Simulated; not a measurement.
# Rb4S2, PBE: a self-consistent calculation at fixed positions

Program: an electronic-structure code (development build), plane waves with its own PAW datasets. The cell is disordered. It was generated, and needn't be a real material.

## Input

Lengths are in Å, energies in eV and positions fractional. Keys for the starting density, mixing and convergence are left out.

```yaml
crystal:
  lattice:
    - [5.950987, -1.588696, 0.104469]
    - [-0.183102, 4.8687, -0.072732]
    - [1.091767, -0.286048, 5.815078]
  atoms:
    - { symbol: Rb, position: [0.028708, 0.384224, 0.626833] }
    - { symbol: Rb, position: [0.468248, 0.088617, 0.584935] }
    - { symbol: Rb, position: [0.103252, 0.088863, 0.094152] }
    - { symbol: Rb, position: [0.619445, 0.675865, 0.920361] }
    - { symbol: S, position: [0.47394, 0.572486, 0.379923] }
    - { symbol: S, position: [0.805548, 0.778621, 0.460707] }
kpoints:
  mp_grid: { grid: [3, 4, 3], shift: [0.5, 0.0, 0.5] }
magnetization:
  spin_polarized: false
scf:
  occupations: { method: fermi_dirac }
  lower_state_search: "off"
hamiltonian:
  pseudopotentials: { kind: paw }
  xc: pbe
basis:
  ecutwfc: 420
```

## Result

- Free energy: -14871.9011 eV per cell, -2478.6502 eV per atom (its zero depends on the PAW datasets)
- Energy extrapolated to zero smearing: -14871.8518 eV per cell
- Valence electrons: 48
- k-points at the start of the run: 19
- Spin: not polarised

Electrons near each atom are the smooth valence density's integral over a sphere (radii in Å: Rb 1.40, S 1.32). The spheres may overlap, only waves up to 11 Å⁻¹ are summed, and the values aren't ionic charges.

| Atom | Electrons |
|---|---|
| Rb 1 | 7.61 |
| Rb 2 | 7.66 |
| Rb 3 | 7.56 |
| Rb 4 | 7.62 |
| S 5 | 5.62 |
| S 6 | 5.58 |

Long-wave Fourier components of the smooth valence density, as its integral over the cell times exp(-iG·r), in electrons:

| h k l | d, Å | Re | Im |
|---|---|---|---|
| 0 0 1 | 5.795 | -7.49 | 3.39 |
| 1 0 0 | 5.774 | -2.71 | 1.74 |
| 0 1 0 | 4.657 | -0.09 | 1.20 |
| 1 0 1 | 4.561 | 0.46 | -1.97 |
| 1 -1 0 | 4.272 | 10.9 | 3.80 |
| 1 0 -1 | 3.740 | 4.25 | 0.16 |
| 1 -1 1 | 3.723 | 7.57 | -7.18 |
| 0 1 -1 | 3.647 | 0.15 | 3.96 |
| 0 1 1 | 3.613 | 4.13 | 0.02 |
| 1 -1 -1 | 3.211 | 8.46 | 6.86 |
| 1 1 0 | 3.204 | -7.34 | -8.44 |
| 1 1 1 | 2.933 | 6.59 | -14.1 |
| 0 0 2 | 2.897 | 7.72 | -4.28 |
| 2 0 0 | 2.887 | 9.19 | -4.92 |

This state isn't known to be the ground state.
